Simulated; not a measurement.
# BaIrO3, r2SCAN: a self-consistent calculation at fixed positions

Program: an electronic-structure code (development build), plane waves with its own PAW datasets. The cell matches entry 2002425 of the Crystallography Open Database, at 0.995 times its volume per atom.

## Input

Lengths are in Å, energies in eV and positions fractional. Keys for the starting density, mixing and convergence are left out.

```yaml
crystal:
  lattice:
    - [4.09388, 0.0, 0.0]
    - [0.0, 4.09388, 0.0]
    - [0.0, 0.0, 4.09388]
  atoms:
    - { symbol: Ba, position: [0.5, 0.5, 0.5] }
    - { symbol: Ir, position: [0.0, 0.0, 0.0] }
    - { symbol: O, position: [0.0, 0.5, 0.0] }
    - { symbol: O, position: [0.5, 0.0, 0.0] }
    - { symbol: O, position: [0.0, 0.0, 0.5] }
kpoints:
  mp_grid: { grid: [5, 5, 5], shift: [0.5, 0.5, 0.5] }
magnetization:
  spin_polarized: false
scf:
  occupations: { method: gaussian, width: 0.1509 }
  lower_state_search: "off"
hamiltonian:
  pseudopotentials: { kind: paw }
  xc: r2scan
basis:
  ecutwfc: 500
```

## Result

- Free energy: -19619.6315 eV per cell, -3923.9263 eV per atom (its zero depends on the PAW datasets)
- Energy extrapolated to zero smearing: -19619.6129 eV per cell
- Valence electrons: 45
- k-points at the start of the run: 10
- Spin: not polarised

Electrons near each atom are the smooth valence density's integral over a sphere (radii in Å: Ba 1.40, Ir 1.40, O 0.95). The spheres may overlap, only waves up to 11 Å⁻¹ are summed, and the values aren't ionic charges.

| Atom | Electrons |
|---|---|
| Ba 1 | 7.38 |
| Ir 2 | 16.11 |
| O 3 | 5.70 |
| O 4 | 5.70 |
| O 5 | 5.70 |

Long-wave Fourier components of the smooth valence density, as the integral over the cell of the density times exp(-iG·r), in electrons:

| h k l | d, Å | Re | Im |
|---|---|---|---|
| 0 0 1 | 4.094 | 12.1 | 0.00 |
| 0 1 0 | 4.094 | 12.1 | 0.00 |
| 1 0 0 | 4.094 | 12.1 | 0.00 |
| 0 1 1 | 2.895 | 8.19 | 0.00 |
| 0 1 -1 | 2.895 | 8.19 | 0.00 |
| 1 0 1 | 2.895 | 8.19 | 0.00 |
| 1 0 -1 | 2.895 | 8.19 | 0.00 |
| 1 1 0 | 2.895 | 8.19 | 0.00 |
| 1 -1 0 | 2.895 | 8.19 | 0.00 |
| 1 1 1 | 2.364 | -5.53 | 0.00 |
| 1 1 -1 | 2.364 | -5.53 | 0.00 |
| 1 -1 1 | 2.364 | -5.53 | 0.00 |
| 1 -1 -1 | 2.364 | -5.53 | 0.00 |
| 0 0 2 | 2.047 | 16.3 | 0.00 |

This state isn't known to be the ground state.
